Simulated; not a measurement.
# Ga2Cu2S4, a composed functional: a self-consistent calculation at fixed positions

Program: an electronic-structure code (development build), plane waves with its own PAW datasets. The cell is a crystal's, with a point defect. It was generated, and needn't be a real material.

## Input

Lengths are in Å, energies in eV and positions fractional. Keys for the starting density, mixing and convergence are left out.

```yaml
crystal:
  lattice:
    - [-0.055761, 5.350805, 0.027381]
    - [5.275756, -0.055761, 0.036809]
    - [2.573952, 2.620708, -4.897517]
  atoms:
    - { symbol: Ga, position: [0.973486, 0.005235, 0.005545] }
    - { symbol: Cu, position: [0.778878, 0.242647, 0.450624] }
    - { symbol: Cu, position: [0.508218, 0.535456, 0.996083] }
    - { symbol: Ga, position: [0.230072, 0.748394, 0.500441] }
    - { symbol: S, position: [0.353754, 0.379022, 0.761617] }
    - { symbol: S, position: [0.627391, 0.124341, 0.246501] }
    - { symbol: S, position: [0.867378, 0.843071, 0.810711] }
    - { symbol: S, position: [0.104277, 0.586013, 0.305234] }
kpoints:
  mp_grid: { grid: [4, 4, 4], shift: [0.5, 0.0, 0.5] }
magnetization:
  spin_polarized: false
scf:
  occupations: { method: cold, width: 0.1307 }
  lower_state_search: "off"
hamiltonian:
  pseudopotentials: { kind: paw }
  xc: { exchange: r2scan, correlation: pbesol }
basis:
  ecutwfc: 500
```

## Result

- Free energy: -24500.8958 eV per cell, -3062.6120 eV per atom (its zero depends on the PAW datasets)
- Energy extrapolated to zero smearing: -24500.8958 eV per cell
- Valence electrons: 88
- k-points at the start of the run: 32
- Spin: not polarised

Electrons near each atom are the smooth valence density's integral over a sphere (radii in Å: Ga 1.40, Cu 1.40, S 1.32). The spheres may overlap, only waves up to 11 Å⁻¹ are summed, and the values aren't ionic charges.

| Atom | Electrons |
|---|---|
| Ga 1 | 12.79 |
| Cu 2 | 19.03 |
| Cu 3 | 19.00 |
| Ga 4 | 12.61 |
| S 5 | 5.53 |
| S 6 | 5.83 |
| S 7 | 5.96 |
| S 8 | 5.83 |

Long-wave Fourier components of the smooth valence density, as its integral over the cell times exp(-iG·r), in electrons:

| h k l | d, Å | Re | Im |
|---|---|---|---|
| 0 0 1 | 4.929 | 1.39 | -5.16 |
| 1 0 0 | 4.723 | -1.05 | 8.73 |
| 1 0 1 | 4.681 | -4.49 | -2.32 |
| 0 1 0 | 4.679 | -6.38 | -2.82 |
| 0 1 1 | 4.623 | -10.8 | 7.36 |
| 1 -1 0 | 3.796 | -0.01 | 7.69 |
| 1 1 1 | 3.717 | -0.19 | -6.55 |
| 1 -1 1 | 3.012 | 49.2 | 16.6 |
| 1 -1 -1 | 3.004 | 46.4 | -12.7 |
| 1 1 0 | 2.993 | 44.5 | 6.89 |
| 1 1 2 | 2.943 | 42.5 | -4.55 |
| 1 0 -1 | 2.813 | -14.2 | 0.08 |
| 0 1 -1 | 2.807 | 0.60 | 8.88 |
| 1 0 2 | 2.787 | -9.98 | 7.19 |

This state isn't known to be the ground state.
